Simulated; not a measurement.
# Ho4C8, PBE: a self-consistent calculation at fixed positions

Program: an electronic-structure code (development build), plane waves with its own PAW datasets. The cell is disordered. It was generated, and needn't be a real material.

## Input

Lengths are in Å, energies in eV and positions fractional. Keys for the starting density, mixing and convergence are left out.

```yaml
crystal:
  lattice:
    - [5.160932, -0.288169, 0.648766]
    - [0.084161, 6.020018, -0.362593]
    - [0.387294, 0.310081, 5.537507]
  atoms:
    - { symbol: Ho, position: [0.520938, 0.282228, 0.413233] }
    - { symbol: Ho, position: [0.22395, 0.680769, 0.709955] }
    - { symbol: Ho, position: [0.953229, 0.155827, 0.802549] }
    - { symbol: Ho, position: [0.912022, 0.787996, 0.248026] }
    - { symbol: C, position: [0.389022, 0.874291, 0.239689] }
    - { symbol: C, position: [0.621155, 0.937031, 0.61657] }
    - { symbol: C, position: [0.600407, 0.832234, 0.94928] }
    - { symbol: C, position: [0.768939, 0.51795, 0.951215] }
    - { symbol: C, position: [0.749174, 0.679015, 0.685751] }
    - { symbol: C, position: [0.287002, 0.115237, 0.096986] }
    - { symbol: C, position: [0.467193, 0.358572, 0.956578] }
    - { symbol: C, position: [0.122275, 0.380742, 0.252477] }
kpoints:
  mp_grid: { grid: [4, 3, 4], shift: [0.0, 0.0, 0.5] }
magnetization:
  spin_polarized: false
scf:
  occupations: { method: fermi_dirac }
  lower_state_search: "off"
hamiltonian:
  pseudopotentials: { kind: paw }
  xc: pbe
basis:
  ecutwfc: 420
```

## Result

- Free energy: -47261.4567 eV per cell, -3938.4547 eV per atom (its zero depends on the PAW datasets)
- Energy extrapolated to zero smearing: -47260.2502 eV per cell
- Valence electrons: 116
- k-points at the start of the run: 24
- Spin: not polarised

Electrons near each atom are the smooth valence density's integral over a sphere (radii in Å: Ho 1.40, C 1.06). The spheres may overlap, only waves up to 11 Å⁻¹ are summed, and the values aren't ionic charges.

| Atom | Electrons |
|---|---|
| Ho 1 | 19.02 |
| Ho 2 | 19.05 |
| Ho 3 | 19.02 |
| Ho 4 | 19.09 |
| C 5 | 3.51 |
| C 6 | 3.59 |
| C 7 | 3.59 |
| C 8 | 3.59 |
| C 9 | 3.70 |
| C 10 | 3.57 |
| C 11 | 3.49 |
| C 12 | 3.30 |

Long-wave Fourier components of the smooth valence density, as the integral over the cell of the density times exp(-iG·r), in electrons:

| h k l | d, Å | Re | Im |
|---|---|---|---|
| 0 1 0 | 6.024 | 3.41 | 4.30 |
| 0 0 1 | 5.458 | -5.04 | 6.70 |
| 1 0 0 | 5.109 | 8.44 | 1.74 |
| 1 0 1 | 4.143 | 24.1 | 11.8 |
| 0 1 1 | 4.057 | 6.14 | 1.26 |
| 0 1 -1 | 4.033 | 3.06 | 4.39 |
| 1 -1 0 | 3.994 | 4.02 | -7.35 |
| 1 1 0 | 3.805 | 12.6 | 22.6 |
| 1 -1 1 | 3.471 | -26.8 | -5.50 |
| 1 0 -1 | 3.420 | 4.31 | -6.27 |
| 1 1 1 | 3.359 | 15.2 | 4.58 |
| 1 -1 -1 | 3.022 | 37.8 | 26.1 |
| 0 2 0 | 3.012 | -37.1 | -5.55 |
| 1 1 -1 | 2.928 | -21.3 | -39.8 |

This state isn't known to be the ground state. Spin polarisation was switched off, and a magnetic state may lie much lower.
